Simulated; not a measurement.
# CuLaO2Rh3Lu3, a composed functional: a self-consistent calculation at fixed positions

Program: an electronic-structure code (development build), plane waves with its own PAW datasets. The cell is a stack of two films. It was generated, and needn't be a real material.

## Input

Lengths are in Å, energies in eV and positions fractional. Keys for the starting density, mixing and convergence are left out.

```yaml
crystal:
  lattice:
    - [3.628134, 0.006736, 0.000897]
    - [-0.010182, -5.478545, 0.004066]
    - [0.002611, -0.007831, 10.536079]
  atoms:
    - { symbol: Cu, position: [0.692699, 0.026817, 0.182546] }
    - { symbol: La, position: [0.194334, 0.530313, 0.172882] }
    - { symbol: O, position: [0.692685, 0.303486, 0.253064] }
    - { symbol: O, position: [0.696829, 0.745062, 0.106337] }
    - { symbol: Rh, position: [0.174535, 0.956953, 0.503975] }
    - { symbol: Rh, position: [0.200374, 0.453588, 0.686785] }
    - { symbol: Rh, position: [0.180704, 0.945399, 0.872513] }
    - { symbol: Lu, position: [0.685287, 0.440818, 0.50102] }
    - { symbol: Lu, position: [0.707476, 0.952728, 0.684363] }
    - { symbol: Lu, position: [0.704641, 0.441608, 0.869347] }
kpoints:
  mp_grid: { grid: [5, 4, 2], shift: [0.0, 0.5, 0.0] }
magnetization:
  spin_polarized: false
scf:
  occupations: { method: gaussian, width: 0.162 }
  lower_state_search: "off"
hamiltonian:
  pseudopotentials: { kind: paw }
  xc: { exchange: { rpw86: 0.55, pbe: 0.45 }, correlation: pbesol }
basis:
  ecutwfc: 420
```

## Result

- Free energy: -77748.3489 eV per cell, -7774.8349 eV per atom (its zero depends on the PAW datasets)
- Energy extrapolated to zero smearing: -77748.3146 eV per cell
- Valence electrons: 168
- k-points at the start of the run: 20
- Spin: not polarised

Electrons near each atom are the smooth valence density's integral over a sphere (radii in Å: Cu 1.40, La 1.40, O 0.95, Rh 1.40, Lu 1.40). The spheres may overlap, only waves up to 11 Å⁻¹ are summed, and the values aren't ionic charges.

| Atom | Electrons |
|---|---|
| Cu 1 | 19.69 |
| La 2 | 8.41 |
| O 3 | 5.79 |
| O 4 | 5.77 |
| Rh 5 | 16.14 |
| Rh 6 | 16.37 |
| Rh 7 | 16.09 |
| Lu 8 | 22.90 |
| Lu 9 | 23.17 |
| Lu 10 | 22.93 |

Long-wave Fourier components of the smooth valence density, as its integral over the cell times exp(-iG·r), in electrons:

| h k l | d, Å | Re | Im |
|---|---|---|---|
| 0 0 1 | 10.536 | -11.8 | 31.8 |
| 0 1 0 | 5.479 | 1.83 | -5.76 |
| 0 0 2 | 5.268 | -10.8 | -15.6 |
| 0 1 1 | 4.864 | -0.54 | -0.69 |
| 0 1 -1 | 4.858 | 5.49 | 10.6 |
| 0 1 2 | 3.800 | -6.16 | -15.8 |
| 0 1 -2 | 3.795 | -22.8 | 21.0 |
| 1 0 0 | 3.628 | -10.2 | 38.8 |
| 0 0 3 | 3.512 | -47.1 | 16.2 |
| 1 0 1 | 3.431 | 5.20 | 7.64 |
| 1 0 -1 | 3.430 | -5.80 | -2.27 |
| 1 -1 0 | 3.030 | -5.93 | -13.0 |
| 1 1 0 | 3.020 | 18.9 | -1.19 |
| 1 0 2 | 2.989 | 11.9 | -4.20 |

This state isn't known to be the ground state.
